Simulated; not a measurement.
# Se4Cu2Al2, PBE: a self-consistent calculation at fixed positions

Program: an electronic-structure code (development build), plane waves with its own PAW datasets. The cell is strained, with displaced atoms. It was generated, and needn't be a real material.

## Input

Lengths are in Å, energies in eV and positions fractional. Keys for the starting density, mixing and convergence are left out.

```yaml
crystal:
  lattice:
    - [-0.007162, 5.597143, 0.013357]
    - [5.880617, -0.007162, -0.008591]
    - [2.94508, 2.782005, -5.565967]
  atoms:
    - { symbol: Se, position: [0.379867, 0.382925, 0.761659] }
    - { symbol: Se, position: [0.589764, 0.117367, 0.251372] }
    - { symbol: Se, position: [0.93394, 0.858941, 0.689714] }
    - { symbol: Se, position: [0.154871, 0.602514, 0.268182] }
    - { symbol: Cu, position: [0.014956, 0.056408, 0.97429] }
    - { symbol: Cu, position: [0.752727, 0.225647, 0.536357] }
    - { symbol: Al, position: [0.526629, 0.485095, 0.994048] }
    - { symbol: Al, position: [0.187357, 0.699657, 0.539286] }
kpoints:
  mp_grid: { grid: [4, 4, 3], shift: [0.0, 0.0, 0.0] }
magnetization:
  spin_polarized: false
scf:
  occupations: { method: fermi_dirac }
  lower_state_search: "off"
hamiltonian:
  pseudopotentials: { kind: paw }
  xc: pbe
basis:
  ecutwfc: 420
```

## Result

- Free energy: -36203.4271 eV per cell, -4525.4284 eV per atom (its zero depends on the PAW datasets)
- Energy extrapolated to zero smearing: -36203.4265 eV per cell
- Valence electrons: 108
- k-points at the start of the run: 26
- Spin: not polarised

Electrons near each atom are the smooth valence density's integral over a sphere (radii in Å: Se 1.40, Cu 1.40, Al 1.40). The spheres may overlap, only waves up to 11 Å⁻¹ are summed, and the values aren't ionic charges.

| Atom | Electrons |
|---|---|
| Se 1 | 15.29 |
| Se 2 | 15.14 |
| Se 3 | 15.43 |
| Se 4 | 15.18 |
| Cu 5 | 18.35 |
| Cu 6 | 18.37 |
| Al 7 | 2.25 |
| Al 8 | 3.07 |

Long-wave Fourier components of the smooth valence density, as the integral over the cell of the density times exp(-iG·r), in electrons:

| h k l | d, Å | Re | Im |
|---|---|---|---|
| 0 0 1 | 5.568 | -5.67 | 6.16 |
| 0 1 1 | 5.207 | 12.1 | 5.07 |
| 0 1 0 | 5.194 | 14.3 | -21.1 |
| 1 0 0 | 5.011 | 15.1 | 6.37 |
| 1 0 1 | 4.992 | 5.25 | -9.51 |
| 1 -1 0 | 4.059 | -0.94 | 2.85 |
| 1 1 1 | 4.049 | -0.88 | -1.85 |
| 1 -1 -1 | 3.289 | 23.3 | -39.3 |
| 1 1 0 | 3.277 | 31.2 | 41.1 |
| 1 1 2 | 3.273 | 33.1 | -50.1 |
| 1 -1 1 | 3.272 | 33.6 | 44.8 |
| 0 1 2 | 3.143 | 19.2 | -20.2 |
| 0 1 -1 | 3.135 | 6.42 | 2.47 |
| 1 0 -1 | 3.100 | 11.3 | -23.5 |

This state isn't known to be the ground state.
